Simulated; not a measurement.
# F6Cr2K2, PBEsol +U: a self-consistent calculation at fixed positions

Program: an electronic-structure code (development build), plane waves with its own PAW datasets. The cell is strained, with displaced atoms. It was generated, and needn't be a real material.

## Input

Lengths are in Å, energies in eV and positions fractional. Keys for the starting density, mixing and convergence are left out.

```yaml
crystal:
  lattice:
    - [-0.354647, 5.802743, -0.015556]
    - [2.660973, 2.895343, 4.235855]
    - [2.715059, 2.921737, -4.288159]
  atoms:
    - { symbol: F, position: [0.948884, 0.256465, 0.249292] }
    - { symbol: F, position: [0.041089, 0.778806, 0.75517] }
    - { symbol: F, position: [0.53954, 0.227542, 0.738442] }
    - { symbol: F, position: [0.534595, 0.748568, 0.207377] }
    - { symbol: F, position: [0.432492, 0.275676, 0.279498] }
    - { symbol: F, position: [0.550852, 0.75915, 0.713] }
    - { symbol: Cr, position: [0.476957, 0.51203, 0.500939], spin: 3.0 }
    - { symbol: K, position: [0.001477, 0.22164, 0.767188] }
    - { symbol: K, position: [0.989807, 0.779247, 0.269665] }
    - { symbol: Cr, position: [0.495299, 0.011761, 0.998621], spin: 3.0 }
kpoints:
  mp_grid: { grid: [4, 4, 4], shift: [0.5, 0.5, 0.0] }
magnetization:
  spin_polarized: true
scf:
  occupations: { method: fermi_dirac, width: 0.1454 }
  lower_state_search: "off"
hamiltonian:
  pseudopotentials: { kind: paw }
  xc: pbesol
  hubbard:
    projectors: all-electron-ortho-atomic
    sites: [{ species: Cr, l: d, u_eff: 4.67 }]
basis:
  ecutwfc: 420
```

## Result

- Free energy: -14537.6069 eV per cell, -1453.7607 eV per atom (its zero depends on the PAW datasets)
- Energy extrapolated to zero smearing: -14537.6068 eV per cell
- Valence electrons: 88
- k-points at the start of the run: 32
- Spin: collinear
- Total spin moment of the cell: about 8.0 μB

Electrons near each atom are the smooth valence density's integral over a sphere (radii in Å: F 0.96, Cr 1.40, K 1.40). The spheres may overlap, only waves up to 11 Å⁻¹ are summed, and the values aren't ionic charges. The spin moments are the program's own, from other spheres that don't overlap.

| Atom | Electrons | Spin moment, μB |
|---|---|---|
| F 1 | 6.72 | 0.02 |
| F 2 | 6.77 | 0.03 |
| F 3 | 6.72 | 0.01 |
| F 4 | 6.71 | 0.01 |
| F 5 | 6.77 | 0.01 |
| F 6 | 6.74 | 0.01 |
| Cr 7 | 13.57 | 2.94 |
| K 8 | 7.86 | 0.00 |
| K 9 | 7.84 | 0.00 |
| Cr 10 | 13.55 | 3.03 |

Long-wave Fourier components of the smooth valence density, as its integral over the cell times exp(-iG·r), in electrons:

| h k l | d, Å | Re | Im |
|---|---|---|---|
| 1 0 1 | 4.811 | 0.67 | 1.09 |
| 1 1 0 | 4.784 | 1.79 | 1.28 |
| 0 0 1 | 4.779 | -1.30 | 0.33 |
| 0 1 0 | 4.721 | 3.55 | 0.05 |
| 0 1 -1 | 4.262 | 21.8 | -4.82 |
| 1 0 0 | 4.199 | -20.9 | 1.13 |
| 1 1 1 | 3.960 | -20.8 | -0.92 |
| 1 1 -1 | 2.999 | -17.3 | -5.06 |
| 1 -1 1 | 2.983 | -17.3 | -4.29 |
| 1 0 2 | 2.920 | -16.9 | 2.53 |
| 2 1 1 | 2.902 | 20.3 | -0.79 |
| 1 2 0 | 2.882 | -16.1 | 0.17 |
| 0 1 1 | 2.860 | 17.0 | 2.39 |
| 1 -1 2 | 2.558 | 3.32 | 1.43 |

This state isn't known to be the ground state.
